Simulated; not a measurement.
# IrO6Rb2Ca, r2SCAN: a self-consistent calculation at fixed positions

Program: an electronic-structure code (development build), plane waves with its own PAW datasets. The cell is disordered. It was generated, and needn't be a real material.

## Input

Lengths are in Å, energies in eV and positions fractional. Keys for the starting density, mixing and convergence are left out.

```yaml
crystal:
  lattice:
    - [5.943593, -0.166678, -0.257162]
    - [0.557536, 4.816216, 0.251717]
    - [-0.597491, 0.557715, 5.857814]
  atoms:
    - { symbol: Ir, position: [0.415006, 0.965752, 0.150237] }
    - { symbol: O, position: [0.645718, 0.61974, 0.081947] }
    - { symbol: O, position: [0.54867, 0.508407, 0.52951] }
    - { symbol: O, position: [0.581937, 0.212048, 0.398334] }
    - { symbol: O, position: [0.036868, 0.844694, 0.431674] }
    - { symbol: O, position: [0.801483, 0.623741, 0.648201] }
    - { symbol: O, position: [0.096309, 0.773008, 0.165793] }
    - { symbol: Rb, position: [0.789164, 0.093968, 0.839257] }
    - { symbol: Rb, position: [0.250228, 0.535562, 0.826004] }
    - { symbol: Ca, position: [0.9712, 0.346257, 0.337781] }
kpoints:
  mp_grid: { grid: [3, 4, 3], shift: [0.0, 0.0, 0.0] }
magnetization:
  spin_polarized: false
scf:
  occupations: { method: cold, width: 0.2579 }
  lower_state_search: "off"
hamiltonian:
  pseudopotentials: { kind: paw }
  xc: r2scan
basis:
  ecutwfc: 500
```

## Result

- Free energy: -23724.1759 eV per cell, -2372.4176 eV per atom (its zero depends on the PAW datasets)
- Energy extrapolated to zero smearing: -23724.1811 eV per cell
- Valence electrons: 81
- k-points at the start of the run: 19
- Spin: not polarised

Electrons near each atom are the smooth valence density's integral over a sphere (radii in Å: Ir 1.40, O 0.95, Rb 1.40, Ca 1.40). The spheres may overlap, only waves up to 11 Å⁻¹ are summed, and the values aren't ionic charges.

| Atom | Electrons |
|---|---|
| Ir 1 | 15.57 |
| O 2 | 5.46 |
| O 3 | 5.35 |
| O 4 | 5.44 |
| O 5 | 5.43 |
| O 6 | 5.41 |
| O 7 | 5.47 |
| Rb 8 | 7.56 |
| Rb 9 | 7.56 |
| Ca 10 | 8.38 |

Long-wave Fourier components of the smooth valence density, as its integral over the cell times exp(-iG·r), in electrons:

| h k l | d, Å | Re | Im |
|---|---|---|---|
| 1 0 0 | 5.854 | -4.72 | 3.75 |
| 0 0 1 | 5.787 | 0.65 | -14.1 |
| 0 1 0 | 4.784 | -0.02 | 7.14 |
| 1 0 -1 | 4.489 | 0.24 | -10.8 |
| 0 1 1 | 3.988 | 10.5 | -5.21 |
| 1 1 0 | 3.914 | 1.75 | -2.52 |
| 1 0 1 | 3.822 | -13.8 | -4.30 |
| 1 -1 0 | 3.526 | -10.2 | -8.25 |
| 0 1 -1 | 3.446 | 7.80 | 16.9 |
| 1 -1 -1 | 3.329 | 4.77 | -5.17 |
| 1 1 1 | 3.264 | -16.3 | 1.21 |
| 1 1 -1 | 3.221 | 4.80 | -8.56 |
| 2 0 0 | 2.927 | 8.64 | -1.06 |
| 0 0 2 | 2.893 | -2.34 | -2.78 |

This state isn't known to be the ground state.
